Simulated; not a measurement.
# Ga2H2Sr, r2SCAN with spin-orbit coupling: a self-consistent calculation at fixed positions

Program: an electronic-structure code (development build), plane waves with its own PAW datasets. The cell matches entry 4123997 of the Crystallography Open Database, at 1.025 times its volume per atom.

## Input

Lengths are in Å, energies in eV and positions fractional. Keys for the starting density, mixing and convergence are left out.

```yaml
crystal:
  lattice:
    - [2.215071, 3.836613, 0.0]
    - [-2.215071, 3.836613, 0.0]
    - [0.0, 0.0, 4.738514]
  atoms:
    - { symbol: Ga, position: [0.3333, 0.3334, 0.4656] }
    - { symbol: Ga, position: [0.6667, 0.6666, 0.5344] }
    - { symbol: H, position: [0.3333, 0.3334, 0.1067] }
    - { symbol: H, position: [0.6667, 0.6666, 0.8933] }
    - { symbol: Sr, position: [0.0, 0.0, 0.0] }
kpoints:
  mp_grid: { grid: [5, 5, 4], shift: [0.0, 0.0, 0.5] }
magnetization:
  noncollinear: true
  spin_orbit: true
scf:
  occupations: { method: fermi_dirac }
hamiltonian:
  pseudopotentials: { kind: paw_fr }
  xc: r2scan
basis:
  ecutwfc: 500
```

## Result

- Free energy: -11160.7671 eV per cell, -2232.1534 eV per atom (its zero depends on the PAW datasets)
- Energy extrapolated to zero smearing: -11160.7601 eV per cell
- Valence electrons: 38
- k-points at the start of the run: 30
- Spin: spinor wavefunctions, with every site's spin moment under 0.01 μB

Electrons near each atom are the smooth valence density's integral over a sphere (radii in Å: Ga 1.40, H 0.66, Sr 1.40). The spheres may overlap, only waves up to 11 Å⁻¹ are summed, and the values aren't ionic charges.

| Atom | Electrons |
|---|---|
| Ga 1 | 12.22 |
| Ga 2 | 12.22 |
| H 3 | 0.67 |
| H 4 | 0.67 |
| Sr 5 | 7.99 |

Long-wave Fourier components of the smooth valence density, as its integral over the cell times exp(-iG·r), in electrons:

| h k l | d, Å | Re | Im |
|---|---|---|---|
| 0 0 1 | 4.739 | -13.4 | 0.00 |
| 0 1 0 | 3.837 | -5.22 | 0.00 |
| 1 1 0 | 3.837 | -5.21 | 0.00 |
| 1 0 0 | 3.837 | -5.21 | 0.00 |
| 0 1 1 | 2.982 | 8.73 | 0.00 |
| 0 1 -1 | 2.982 | 17.0 | 0.00 |
| 1 1 1 | 2.982 | 17.0 | 0.00 |
| 1 1 -1 | 2.982 | 8.71 | 0.00 |
| 1 0 1 | 2.982 | 8.71 | 0.00 |
| 1 0 -1 | 2.982 | 17.0 | 0.00 |
| 0 0 2 | 2.369 | 18.0 | 0.00 |
| 1 2 0 | 2.215 | 18.8 | 0.00 |
| 1 -1 0 | 2.215 | 18.8 | 0.00 |
| 2 1 0 | 2.215 | 18.8 | 0.00 |

This state isn't known to be the ground state.
